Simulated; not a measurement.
# Mg2Mo2N4, PBE: a self-consistent calculation at fixed positions

Program: an electronic-structure code (development build), plane waves with its own PAW datasets. The cell is disordered. It was generated, and needn't be a real material.

## Input

Lengths are in Å, energies in eV and positions fractional. Keys for the starting density, mixing and convergence are left out.

```yaml
crystal:
  lattice:
    - [3.922864, -0.55684, 0.209109]
    - [2.251387, 4.071728, 0.492989]
    - [-0.773435, -0.576156, 4.573876]
  atoms:
    - { symbol: Mg, position: [0.078146, 0.561203, 0.771254] }
    - { symbol: Mg, position: [0.316011, 0.626527, 0.317909] }
    - { symbol: Mo, position: [0.783988, 0.18426, 0.578874] }
    - { symbol: Mo, position: [0.427473, 0.919138, 0.829748] }
    - { symbol: "N", position: [0.548185, 0.943395, 0.276398] }
    - { symbol: "N", position: [0.056961, 0.233194, 0.226107] }
    - { symbol: "N", position: [0.821603, 0.601597, 0.18145] }
    - { symbol: "N", position: [0.940775, 0.952875, 0.071537] }
kpoints:
  mp_grid: { grid: [5, 4, 4], shift: [0.5, 0.5, 0.0] }
magnetization:
  spin_polarized: false
scf:
  occupations: { method: fermi_dirac }
  lower_state_search: "off"
hamiltonian:
  pseudopotentials: { kind: paw }
  xc: pbe
basis:
  ecutwfc: 420
```

## Result

- Free energy: -15283.0405 eV per cell, -1910.3801 eV per atom (its zero depends on the PAW datasets)
- Energy extrapolated to zero smearing: -15282.9731 eV per cell
- Valence electrons: 68
- k-points at the start of the run: 40
- Spin: not polarised

Electrons near each atom are the smooth valence density's integral over a sphere (radii in Å: Mg 1.40, Mo 1.40, N 1.02). The spheres may overlap, only waves up to 11 Å⁻¹ are summed, and the values aren't ionic charges.

| Atom | Electrons |
|---|---|
| Mg 1 | 9.81 |
| Mg 2 | 10.06 |
| Mo 3 | 13.03 |
| Mo 4 | 13.05 |
| N 5 | 4.97 |
| N 6 | 4.87 |
| N 7 | 5.00 |
| N 8 | 4.92 |

Long-wave Fourier components of the smooth valence density, as the integral over the cell of the density times exp(-iG·r), in electrons:

| h k l | d, Å | Re | Im |
|---|---|---|---|
| 0 0 1 | 4.647 | -1.30 | 1.43 |
| 0 1 0 | 4.360 | 4.66 | 5.61 |
| 1 0 0 | 3.694 | 2.41 | -1.25 |
| 1 1 0 | 3.494 | 0.93 | -0.20 |
| 0 1 -1 | 3.268 | 0.81 | 4.59 |
| 0 1 1 | 3.098 | 5.23 | 10.9 |
| 1 0 -1 | 2.995 | 1.81 | -4.94 |
| 1 1 -1 | 2.951 | -8.37 | 1.36 |
| 1 0 1 | 2.798 | 1.46 | -2.39 |
| 1 1 1 | 2.657 | -11.6 | -8.55 |
| 1 -1 0 | 2.426 | -17.3 | 11.8 |
| 0 0 2 | 2.323 | -15.0 | 2.50 |
| 1 2 0 | 2.260 | -1.97 | -11.6 |
| 0 2 0 | 2.180 | 5.52 | -9.77 |

This state isn't known to be the ground state.
